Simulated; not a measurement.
# Zn2Au2S4Cs2, PBE: a self-consistent calculation at fixed positions

Program: an electronic-structure code (development build), plane waves with its own PAW datasets. The cell is a known structure type with other elements put in, then strained and with its atoms displaced. It was generated, and needn't be a real material.

## Input

Lengths are in Å, energies in eV and positions fractional. Keys for the starting density, mixing and convergence are left out.

```yaml
crystal:
  lattice:
    - [6.428043, -0.059976, 0.070639]
    - [3.278045, -7.094604, -0.003458]
    - [-0.064776, -0.033311, -5.95067]
  atoms:
    - { symbol: Zn, position: [0.742241, 0.998689, 0.498065] }
    - { symbol: Zn, position: [0.262125, 0.996608, 0.515226] }
    - { symbol: Au, position: [0.504656, 0.991565, 0.997427] }
    - { symbol: Au, position: [0.001252, 0.008077, 0.001408] }
    - { symbol: S, position: [0.614279, 0.775483, 0.72435] }
    - { symbol: S, position: [0.900905, 0.216266, 0.702947] }
    - { symbol: S, position: [0.382213, 0.225738, 0.28407] }
    - { symbol: S, position: [0.108351, 0.775092, 0.285392] }
    - { symbol: Cs, position: [0.247628, 0.506428, 0.776052] }
    - { symbol: Cs, position: [0.745774, 0.497281, 0.225131] }
kpoints:
  mp_grid: { grid: [3, 3, 3], shift: [0.5, 0.5, 0.5] }
magnetization:
  spin_polarized: false
scf:
  occupations: { method: fermi_dirac }
  lower_state_search: "off"
hamiltonian:
  pseudopotentials: { kind: paw }
  xc: pbe
basis:
  ecutwfc: 420
```

## Result

- Free energy: -47893.5936 eV per cell, -4789.3594 eV per atom (its zero depends on the PAW datasets)
- Energy extrapolated to zero smearing: -47893.5936 eV per cell
- Valence electrons: 104
- k-points at the start of the run: 14
- Spin: not polarised

Electrons near each atom are the smooth valence density's integral over a sphere (radii in Å: Zn 1.40, Au 1.40, S 1.32, Cs 1.40). The spheres may overlap, only waves up to 11 Å⁻¹ are summed, and the values aren't ionic charges.

| Atom | Electrons |
|---|---|
| Zn 1 | 10.96 |
| Zn 2 | 11.00 |
| Au 3 | 17.95 |
| Au 4 | 17.92 |
| S 5 | 5.42 |
| S 6 | 5.37 |
| S 7 | 5.30 |
| S 8 | 5.31 |
| Cs 9 | 6.69 |
| Cs 10 | 6.69 |

Long-wave Fourier components of the smooth valence density, as its integral over the cell times exp(-iG·r), in electrons:

| h k l | d, Å | Re | Im |
|---|---|---|---|
| 0 1 0 | 7.063 | 46.0 | 0.57 |
| 0 0 1 | 5.949 | 9.64 | 0.93 |
| 1 1 0 | 5.891 | -1.05 | -1.41 |
| 1 0 0 | 5.809 | -0.89 | 0.05 |
| 0 1 1 | 4.576 | 7.67 | 1.48 |
| 0 1 -1 | 4.525 | 8.65 | -0.93 |
| 1 1 -1 | 4.219 | -0.79 | -0.58 |
| 1 0 -1 | 4.208 | -0.10 | 0.49 |
| 1 1 1 | 4.154 | 2.29 | -1.70 |
| 1 0 1 | 4.106 | 1.43 | 0.01 |
| 1 2 0 | 3.832 | -1.67 | -2.69 |
| 1 -1 0 | 3.765 | -0.79 | 1.99 |
| 0 2 0 | 3.532 | 39.7 | 0.11 |
| 1 2 -1 | 3.228 | -16.5 | -2.15 |

This state isn't known to be the ground state.
